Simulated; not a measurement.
# Bi3Dy3Pt3, PBE: a self-consistent calculation at fixed positions

Program: an electronic-structure code (development build), plane waves with its own PAW datasets. The cell is a known structure type with other elements put in, then strained and with its atoms displaced. It was generated, and needn't be a real material.

## Input

Lengths are in Å, energies in eV and positions fractional. Keys for the starting density, mixing and convergence are left out.

```yaml
crystal:
  lattice:
    - [3.826713, 6.821376, -0.051996]
    - [-3.950321, 6.892741, -0.022348]
    - [-0.015058, -0.021801, 3.969278]
  atoms:
    - { symbol: Bi, position: [0.252464, 0.743466, 0.056656] }
    - { symbol: Bi, position: [0.763178, 0.010108, 0.018808] }
    - { symbol: Bi, position: [0.01137, 0.218011, 0.967298] }
    - { symbol: Dy, position: [0.597988, 0.389471, 0.518319] }
    - { symbol: Dy, position: [0.420409, 0.008768, 0.507553] }
    - { symbol: Dy, position: [0.980283, 0.615891, 0.540637] }
    - { symbol: Pt, position: [0.365559, 0.312986, 0.023483] }
    - { symbol: Pt, position: [0.646789, 0.691181, 0.005858] }
    - { symbol: Pt, position: [0.989229, 0.017854, 0.476572] }
kpoints:
  mp_grid: { grid: [3, 3, 5], shift: [0.5, 0.0, 0.0] }
magnetization:
  spin_polarized: false
scf:
  occupations: { method: fermi_dirac }
  lower_state_search: "off"
hamiltonian:
  pseudopotentials: { kind: paw }
  xc: pbe
basis:
  ecutwfc: 420
```

## Result

- Free energy: -106569.8662 eV per cell, -11841.0962 eV per atom (its zero depends on the PAW datasets)
- Energy extrapolated to zero smearing: -106568.6618 eV per cell
- Valence electrons: 159
- k-points at the start of the run: 23
- Spin: not polarised

Electrons near each atom are the smooth valence density's integral over a sphere (radii in Å: Bi 1.40, Dy 1.40, Pt 1.40). The spheres may overlap, only waves up to 11 Å⁻¹ are summed, and the values aren't ionic charges.

| Atom | Electrons |
|---|---|
| Bi 1 | 12.96 |
| Bi 2 | 13.12 |
| Bi 3 | 13.07 |
| Dy 4 | 17.94 |
| Dy 5 | 17.93 |
| Dy 6 | 17.85 |
| Pt 7 | 16.98 |
| Pt 8 | 16.93 |
| Pt 9 | 17.39 |

Long-wave Fourier components of the smooth valence density, as its integral over the cell times exp(-iG·r), in electrons:

| h k l | d, Å | Re | Im |
|---|---|---|---|
| 1 1 0 | 6.856 | 4.13 | 4.26 |
| 0 1 0 | 6.818 | 9.76 | -2.76 |
| 1 0 0 | 6.712 | -3.22 | 4.88 |
| 1 2 0 | 3.972 | 10.7 | -17.9 |
| 0 0 1 | 3.969 | -1.33 | -0.86 |
| 2 1 0 | 3.909 | 13.1 | 6.73 |
| 1 -1 0 | 3.888 | 12.7 | -11.5 |
| 1 1 -1 | 3.451 | -5.41 | 4.32 |
| 1 0 -1 | 3.435 | -4.07 | -6.32 |
| 0 1 1 | 3.432 | -1.84 | -3.19 |
| 0 1 -1 | 3.428 | -6.11 | 6.11 |
| 2 2 0 | 3.428 | 17.9 | 1.07 |
| 1 1 1 | 3.419 | -0.83 | -7.12 |
| 0 2 0 | 3.409 | 3.62 | -9.26 |

This state isn't known to be the ground state.
